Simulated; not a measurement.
# P2Ag2K4, PBE: a self-consistent calculation at fixed positions

Program: an electronic-structure code (development build), plane waves with its own PAW datasets. The cell is strained, with displaced atoms. It was generated, and needn't be a real material.

## Input

Lengths are in Å, energies in eV and positions fractional. Keys for the starting density, mixing and convergence are left out.

```yaml
crystal:
  lattice:
    - [5.042087, 3.876529, 0.030423]
    - [5.033868, -3.866046, 0.045026]
    - [-0.045855, 0.011319, -5.686324]
  atoms:
    - { symbol: P, position: [0.243029, 0.747294, 0.745802] }
    - { symbol: P, position: [0.778494, 0.23812, 0.238049] }
    - { symbol: Ag, position: [0.501713, 0.511641, 0.007813] }
    - { symbol: Ag, position: [0.488638, 0.508077, 0.494565] }
    - { symbol: K, position: [0.663721, 0.988975, 0.761884] }
    - { symbol: K, position: [0.296598, 0.035634, 0.249789] }
    - { symbol: K, position: [0.979218, 0.689049, 0.23888] }
    - { symbol: K, position: [0.024321, 0.31714, 0.757957] }
kpoints:
  mp_grid: { grid: [3, 3, 3], shift: [0.5, 0.0, 0.5] }
magnetization:
  spin_polarized: false
scf:
  occupations: { method: fermi_dirac }
  lower_state_search: "off"
hamiltonian:
  pseudopotentials: { kind: paw }
  xc: pbe
basis:
  ecutwfc: 420
```

## Result

- Free energy: -22846.2934 eV per cell, -2855.7867 eV per atom (its zero depends on the PAW datasets)
- Energy extrapolated to zero smearing: -22846.2933 eV per cell
- Valence electrons: 84
- k-points at the start of the run: 14
- Spin: not polarised

Electrons near each atom are the smooth valence density's integral over a sphere (radii in Å: P 1.39, Ag 1.40, K 1.40). The spheres may overlap, only waves up to 11 Å⁻¹ are summed, and the values aren't ionic charges.

| Atom | Electrons |
|---|---|
| P 1 | 4.52 |
| P 2 | 4.39 |
| Ag 3 | 18.16 |
| Ag 4 | 18.16 |
| K 5 | 7.85 |
| K 6 | 7.86 |
| K 7 | 7.86 |
| K 8 | 7.86 |

Long-wave Fourier components of the smooth valence density, as the integral over the cell of the density times exp(-iG·r), in electrons:

| h k l | d, Å | Re | Im |
|---|---|---|---|
| 1 0 0 | 6.146 | -24.3 | -1.99 |
| 0 1 0 | 6.133 | -24.9 | 1.08 |
| 0 0 1 | 5.686 | 1.62 | -1.43 |
| 1 1 0 | 5.037 | 25.3 | -1.32 |
| 0 1 -1 | 4.196 | -3.41 | -0.70 |
| 1 0 -1 | 4.187 | 4.06 | 2.59 |
| 1 0 1 | 4.160 | -3.04 | 1.37 |
| 0 1 1 | 4.144 | 3.92 | 1.06 |
| 1 -1 0 | 3.871 | 17.1 | 2.72 |
| 1 1 -1 | 3.800 | -0.18 | 0.91 |
| 1 1 1 | 3.742 | -0.90 | -3.01 |
| 1 -1 1 | 3.206 | -20.0 | -3.81 |
| 1 -1 -1 | 3.194 | 19.2 | 2.80 |
| 2 1 0 | 3.083 | -37.0 | -0.76 |

This state isn't known to be the ground state.
